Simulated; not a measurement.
# IN2Ca4, PBE: a self-consistent calculation at fixed positions

Program: an electronic-structure code (development build), plane waves with its own PAW datasets. The cell is a crystal's, with a point defect. It was generated, and needn't be a real material.

## Input

Lengths are in Å, energies in eV and positions fractional. Keys for the starting density, mixing and convergence are left out.

```yaml
crystal:
  lattice:
    - [1.900571, 3.364784, -0.01816]
    - [-1.957151, 3.39745, 0.013662]
    - [-0.182061, -0.01486, 22.241511]
  atoms:
    - { symbol: I, position: [0.675751, 0.662965, 0.251719] }
    - { symbol: "N", position: [0.993373, 0.001, 0.001541] }
    - { symbol: "N", position: [0.986128, 0.981794, 0.5016] }
    - { symbol: Ca, position: [0.357449, 0.322871, 0.082366] }
    - { symbol: Ca, position: [0.676578, 0.660301, 0.580875] }
    - { symbol: Ca, position: [0.342684, 0.348818, 0.416054] }
    - { symbol: Ca, position: [0.647484, 0.669108, 0.916851] }
kpoints:
  mp_grid: { grid: [5, 5, 1], shift: [0.0, 0.0, 0.0] }
magnetization:
  spin_polarized: true
scf:
  occupations: { method: fermi_dirac }
hamiltonian:
  pseudopotentials: { kind: paw }
  xc: pbe
total_charge: 1
basis:
  ecutwfc: 420
```

## Result

- Free energy: -15550.4428 eV per cell, -2221.4918 eV per atom (its zero depends on the PAW datasets)
- Energy extrapolated to zero smearing: -15550.3498 eV per cell
- Valence electrons: 66
- k-points at the start of the run: 13
- Spin: collinear
- Total spin moment of the cell: about -0.8 μB

Electrons near each atom are the smooth valence density's integral over a sphere (radii in Å: I 1.40, N 1.02, Ca 1.40). The spheres may overlap, only waves up to 11 Å⁻¹ are summed, and the values aren't ionic charges. The spin moments are the program's own, from other spheres that don't overlap.

| Atom | Electrons | Spin moment, μB |
|---|---|---|
| I 1 | 14.93 | 0.01 |
| N 2 | 4.36 | -0.44 |
| N 3 | 4.36 | -0.41 |
| Ca 4 | 8.24 | 0.01 |
| Ca 5 | 8.26 | 0.00 |
| Ca 6 | 8.22 | 0.01 |
| Ca 7 | 8.24 | 0.01 |

Long-wave Fourier components of the smooth valence density, as its integral over the cell times exp(-iG·r), in electrons:

| h k l | d, Å | Re | Im |
|---|---|---|---|
| 0 0 1 | 22.239 | -0.20 | -17.0 |
| 0 0 2 | 11.120 | 12.7 | 0.39 |
| 0 0 3 | 7.413 | 0.39 | 15.6 |
| 0 0 4 | 5.560 | 9.17 | -1.40 |
| 0 0 5 | 4.448 | -0.81 | -12.7 |
| 0 0 6 | 3.707 | -29.7 | -0.68 |
| 1 1 0 | 3.381 | -8.72 | -8.04 |
| 0 1 0 | 3.375 | -10.6 | 9.89 |
| 0 1 1 | 3.343 | 0.22 | 4.87 |
| 1 1 -1 | 3.343 | -1.05 | -6.35 |
| 1 1 1 | 3.342 | 1.85 | 4.55 |
| 0 1 -1 | 3.330 | 1.94 | -6.69 |
| 1 0 0 | 3.326 | -10.8 | 10.7 |
| 1 0 -1 | 3.297 | -1.05 | -5.89 |

This state isn't known to be the ground state.
